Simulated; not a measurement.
# SbYbPd, PBE: a self-consistent calculation at fixed positions

Program: an electronic-structure code (development build), plane waves with its own PAW datasets. The cell matches entry 7222617 of the Crystallography Open Database, at 0.984 times its volume per atom.

## Input

Lengths are in Å, energies in eV and positions fractional. Keys for the starting density, mixing and convergence are left out.

```yaml
crystal:
  lattice:
    - [0.0, 3.2104682, 3.2104682]
    - [3.2104682, 0.0, 3.2104682]
    - [3.2104682, 3.2104682, 0.0]
  symmetry: { detect: false, time_reversal: true }
  atoms:
    - { symbol: Sb, position: [0.5, 0.5, 0.5] }
    - { symbol: Yb, position: [0.0, 0.0, 0.0], spin: 1.0 }
    - { symbol: Pd, position: [0.25, 0.25, 0.25], spin: 1.0 }
kpoints:
  mp_grid: { grid: [5, 5, 5], shift: [0.0, 0.0, 0.0] }
magnetization:
  spin_polarized: true
scf:
  occupations: { method: fermi_dirac }
  lower_state_search: "off"
hamiltonian:
  pseudopotentials: { kind: paw }
  xc: pbe
basis:
  ecutwfc: 420
```

## Result

- Free energy: -27254.9575 eV per cell, -9084.9858 eV per atom (its zero depends on the PAW datasets)
- Energy extrapolated to zero smearing: -27254.8705 eV per cell
- Valence electrons: 57
- k-points at the start of the run: 63
- Spin: collinear
- Total spin moment of the cell: about 0.2 μB

Electrons near each atom are the smooth valence density's integral over a sphere (radii in Å: Sb 1.40, Yb 1.40, Pd 1.40). The spheres may overlap, only waves up to 11 Å⁻¹ are summed, and the values aren't ionic charges. The spin moments are the program's own, from other spheres that don't overlap.

| Atom | Electrons | Spin moment, μB |
|---|---|---|
| Sb 1 | 13.26 | 0.00 |
| Yb 2 | 22.17 | 0.24 |
| Pd 3 | 17.55 | 0.00 |

Long-wave Fourier components of the smooth valence density, as its integral over the cell times exp(-iG·r), in electrons:

| h k l | d, Å | Re | Im |
|---|---|---|---|
| 0 0 1 | 3.707 | 7.93 | -13.5 |
| 0 1 0 | 3.707 | 7.93 | -13.5 |
| 1 0 0 | 3.707 | 7.93 | -13.5 |
| 1 1 1 | 3.707 | 7.93 | 13.5 |
| 0 1 1 | 3.211 | 14.2 | 0.00 |
| 1 0 1 | 3.211 | 14.2 | 0.00 |
| 1 1 0 | 3.211 | 14.2 | 0.00 |
| 0 1 -1 | 2.270 | 28.9 | 0.00 |
| 1 0 -1 | 2.270 | 28.9 | 0.00 |
| 1 1 2 | 2.270 | 28.9 | 0.00 |
| 1 2 1 | 2.270 | 28.9 | 0.00 |
| 1 -1 0 | 2.270 | 28.9 | 0.00 |
| 2 1 1 | 2.270 | 28.9 | 0.00 |
| 0 1 2 | 1.936 | 5.87 | 6.95 |

This state isn't known to be the ground state.
